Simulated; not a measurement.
# Si4Dy2Ir4, PBE: a self-consistent calculation at fixed positions

Program: an electronic-structure code (development build), plane waves with its own PAW datasets. The cell is strained, with displaced atoms. It was generated, and needn't be a real material.

## Input

Lengths are in Å, energies in eV and positions fractional. Keys for the starting density, mixing and convergence are left out.

```yaml
crystal:
  lattice:
    - [-2.068089, 6.216724, 5.05456]
    - [4.153876, 0.006534, -0.000777]
    - [2.081157, 2.094888, -5.076965]
  atoms:
    - { symbol: Si, position: [0.190788, 0.354559, 0.455377] }
    - { symbol: Si, position: [0.648821, 0.385975, 0.910203] }
    - { symbol: Si, position: [0.284924, 0.649018, 0.05721] }
    - { symbol: Si, position: [0.804009, 0.641308, 0.576951] }
    - { symbol: Dy, position: [0.020806, 0.965111, 0.01257] }
    - { symbol: Dy, position: [0.524644, 0.016178, 0.500867] }
    - { symbol: Ir, position: [0.375476, 0.20885, 0.900385] }
    - { symbol: Ir, position: [0.893287, 0.271977, 0.371808] }
    - { symbol: Ir, position: [0.089256, 0.75275, 0.569399] }
    - { symbol: Ir, position: [0.630276, 0.757108, 0.112689] }
kpoints:
  mp_grid: { grid: [3, 5, 4], shift: [0.0, 0.0, 0.5] }
magnetization:
  spin_polarized: false
scf:
  occupations: { method: fermi_dirac }
  lower_state_search: "off"
hamiltonian:
  pseudopotentials: { kind: paw }
  xc: pbe
basis:
  ecutwfc: 420
```

## Result

- Free energy: -71495.5542 eV per cell, -7149.5554 eV per atom (its zero depends on the PAW datasets)
- Energy extrapolated to zero smearing: -71494.7578 eV per cell
- Valence electrons: 124
- k-points at the start of the run: 30
- Spin: not polarised

Electrons near each atom are the smooth valence density's integral over a sphere (radii in Å: Si 1.40, Dy 1.40, Ir 1.40). The spheres may overlap, only waves up to 11 Å⁻¹ are summed, and the values aren't ionic charges.

| Atom | Electrons |
|---|---|
| Si 1 | 4.06 |
| Si 2 | 4.15 |
| Si 3 | 3.78 |
| Si 4 | 3.82 |
| Dy 5 | 17.94 |
| Dy 6 | 17.89 |
| Ir 7 | 16.31 |
| Ir 8 | 16.16 |
| Ir 9 | 16.30 |
| Ir 10 | 16.08 |

Long-wave Fourier components of the smooth valence density, as its integral over the cell times exp(-iG·r), in electrons:

| h k l | d, Å | Re | Im |
|---|---|---|---|
| 1 0 0 | 7.676 | 3.40 | 1.71 |
| 0 0 1 | 5.259 | -0.62 | -5.41 |
| 1 0 -1 | 5.071 | -22.1 | -0.28 |
| 1 0 1 | 3.853 | 13.4 | -7.93 |
| 1 -1 -1 | 3.844 | 24.1 | -5.64 |
| 0 1 0 | 3.844 | 26.5 | 2.51 |
| 2 0 0 | 3.838 | 30.6 | -8.53 |
| 0 1 1 | 3.661 | 4.72 | 3.29 |
| 1 -1 0 | 3.652 | -0.81 | -8.34 |
| 2 0 -1 | 3.638 | -4.61 | 2.66 |
| 1 1 0 | 3.256 | -5.77 | 2.93 |
| 2 -1 -1 | 3.250 | -2.57 | -0.22 |
| 1 1 1 | 2.942 | -8.80 | -6.72 |
| 2 -1 0 | 2.933 | -10.7 | -7.91 |

This state isn't known to be the ground state.
